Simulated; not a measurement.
# Br6La2, HSE06: a self-consistent calculation at fixed positions

Program: an electronic-structure code (development build), plane waves with its own PAW datasets. The cell is a known structure type with other elements put in, at an estimated volume. It was generated, and needn't be a real material.

## Input

Lengths are in Å, energies in eV and positions fractional. Keys for the starting density, mixing and convergence are left out.

```yaml
crystal:
  lattice:
    - [3.4937, 6.051258, 0.0]
    - [-3.4937, 6.051258, 0.0]
    - [0.0, -4.034172, 6.486844]
  atoms:
    - { symbol: Br, position: [0.082, 0.4153, 0.246] }
    - { symbol: Br, position: [0.7487, 0.082, 0.246] }
    - { symbol: Br, position: [0.4153, 0.7487, 0.246] }
    - { symbol: Br, position: [0.918, 0.5847, 0.754] }
    - { symbol: Br, position: [0.2513, 0.918, 0.754] }
    - { symbol: Br, position: [0.5847, 0.2513, 0.754] }
    - { symbol: La, position: [0.3333, 0.3333, 0.9999] }
    - { symbol: La, position: [0.6667, 0.6667, 0.0001] }
kpoints:
  mp_grid: { grid: [2, 2, 2], shift: [0, 0, 0] }
magnetization:
  spin_polarized: false
scf:
  occupations: { method: fermi_dirac }
hamiltonian:
  pseudopotentials: { kind: paw }
  xc: hse06
basis:
  ecutwfc: 420
```

## Result

The hybrid ran on the mesh above. Its free energy and density were then corrected to a 3×3×3 mesh, by adding the change that a PBE run showed between the two meshes.

- Free energy: -29235.2835 eV per cell, -3654.4104 eV per atom (its zero depends on the PAW datasets)
- Valence electrons: 64
- k-points at the start of the run: 4
- Spin: not polarised

Electrons near each atom are the smooth valence density's integral over a sphere (radii in Å: Br 1.40, La 1.40). The spheres may overlap, only waves up to 11 Å⁻¹ are summed, and the values aren't ionic charges.

| Atom | Electrons |
|---|---|
| Br 1 | 6.18 |
| Br 2 | 6.18 |
| Br 3 | 6.18 |
| Br 4 | 6.18 |
| Br 5 | 6.18 |
| Br 6 | 6.18 |
| La 7 | 8.22 |
| La 8 | 8.22 |

Long-wave Fourier components of the smooth valence density, as the integral over the cell of the density times exp(-iG·r), in electrons:

| h k l | d, Å | Re | Im |
|---|---|---|---|
| 0 0 1 | 6.487 | 17.7 | 0.00 |
| 0 1 0 | 5.778 | -7.83 | 0.00 |
| 1 0 0 | 5.778 | -7.83 | 0.00 |
| 1 1 -1 | 5.778 | -7.83 | 0.00 |
| 1 1 0 | 5.139 | -7.25 | 0.00 |
| 0 1 -1 | 5.139 | -7.25 | 0.00 |
| 1 0 -1 | 5.139 | -7.25 | 0.00 |
| 0 1 1 | 3.792 | -5.46 | 0.00 |
| 1 1 -2 | 3.792 | -5.46 | 0.00 |
| 1 0 1 | 3.792 | -5.46 | 0.00 |
| 1 2 -1 | 3.494 | -1.07 | 0.00 |
| 2 1 -1 | 3.494 | -1.07 | 0.00 |
| 1 -1 0 | 3.494 | -1.07 | 0.00 |
| 1 1 1 | 3.273 | -4.53 | 0.00 |

This state isn't known to be the ground state.
